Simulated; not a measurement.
# Zn6P4, PBE: a self-consistent calculation at fixed positions

Program: an electronic-structure code (development build), plane waves with its own PAW datasets. The cell is a known structure type with other elements put in, at an estimated volume. It was generated, and needn't be a real material.

## Input

Lengths are in Å, energies in eV and positions fractional. Keys for the starting density, mixing and convergence are left out.

```yaml
crystal:
  lattice:
    - [5.566635, 0.0, 0.0]
    - [0.0, 5.566635, 0.0]
    - [0.0, 0.0, 5.566635]
  atoms:
    - { symbol: Zn, position: [0.0, 0.5, 0.5] }
    - { symbol: Zn, position: [0.0, 0.5, 0.0] }
    - { symbol: Zn, position: [0.5, 0.0, 0.5] }
    - { symbol: Zn, position: [0.0, 0.0, 0.5] }
    - { symbol: Zn, position: [0.5, 0.0, 0.0] }
    - { symbol: Zn, position: [0.5, 0.5, 0.0] }
    - { symbol: P, position: [0.25, 0.25, 0.25] }
    - { symbol: P, position: [0.25, 0.75, 0.75] }
    - { symbol: P, position: [0.75, 0.75, 0.25] }
    - { symbol: P, position: [0.75, 0.25, 0.75] }
kpoints:
  mp_grid: { grid: [3, 3, 3], shift: [0.5, 0.5, 0.5] }
magnetization:
  spin_polarized: false
scf:
  occupations: { method: fermi_dirac }
  lower_state_search: "off"
hamiltonian:
  pseudopotentials: { kind: paw }
  xc: pbe
basis:
  ecutwfc: 420
```

## Result

- Free energy: -22936.7353 eV per cell, -2293.6735 eV per atom (its zero depends on the PAW datasets)
- Energy extrapolated to zero smearing: -22936.7063 eV per cell
- Valence electrons: 92
- k-points at the start of the run: 4
- Spin: not polarised

Electrons near each atom are the smooth valence density's integral over a sphere (radii in Å: Zn 1.40, P 1.39). The spheres may overlap, only waves up to 11 Å⁻¹ are summed, and the values aren't ionic charges.

| Atom | Electrons |
|---|---|
| Zn 1 | 11.45 |
| Zn 2 | 11.45 |
| Zn 3 | 11.45 |
| Zn 4 | 11.45 |
| Zn 5 | 11.45 |
| Zn 6 | 11.45 |
| P 7 | 4.73 |
| P 8 | 4.73 |
| P 9 | 4.73 |
| P 10 | 4.73 |

Long-wave Fourier components of the smooth valence density, as its integral over the cell times exp(-iG·r), in electrons:

| h k l | d, Å | Re | Im |
|---|---|---|---|
| 0 1 1 | 3.936 | -18.9 | 0.00 |
| 0 1 -1 | 3.936 | -18.9 | 0.00 |
| 1 0 1 | 3.936 | -18.9 | 0.00 |
| 1 0 -1 | 3.936 | -18.9 | 0.00 |
| 1 1 0 | 3.936 | -18.9 | 0.00 |
| 1 -1 0 | 3.936 | -18.9 | 0.00 |
| 1 1 1 | 3.214 | 0.00 | 8.37 |
| 1 1 -1 | 3.214 | 0.00 | -8.37 |
| 1 -1 1 | 3.214 | 0.00 | -8.37 |
| 1 -1 -1 | 3.214 | 0.00 | 8.37 |
| 0 0 2 | 2.783 | 42.3 | 0.00 |
| 0 2 0 | 2.783 | 42.3 | 0.00 |
| 2 0 0 | 2.783 | 42.3 | 0.00 |
| 1 2 1 | 2.273 | -14.1 | 0.00 |

This state isn't known to be the ground state.
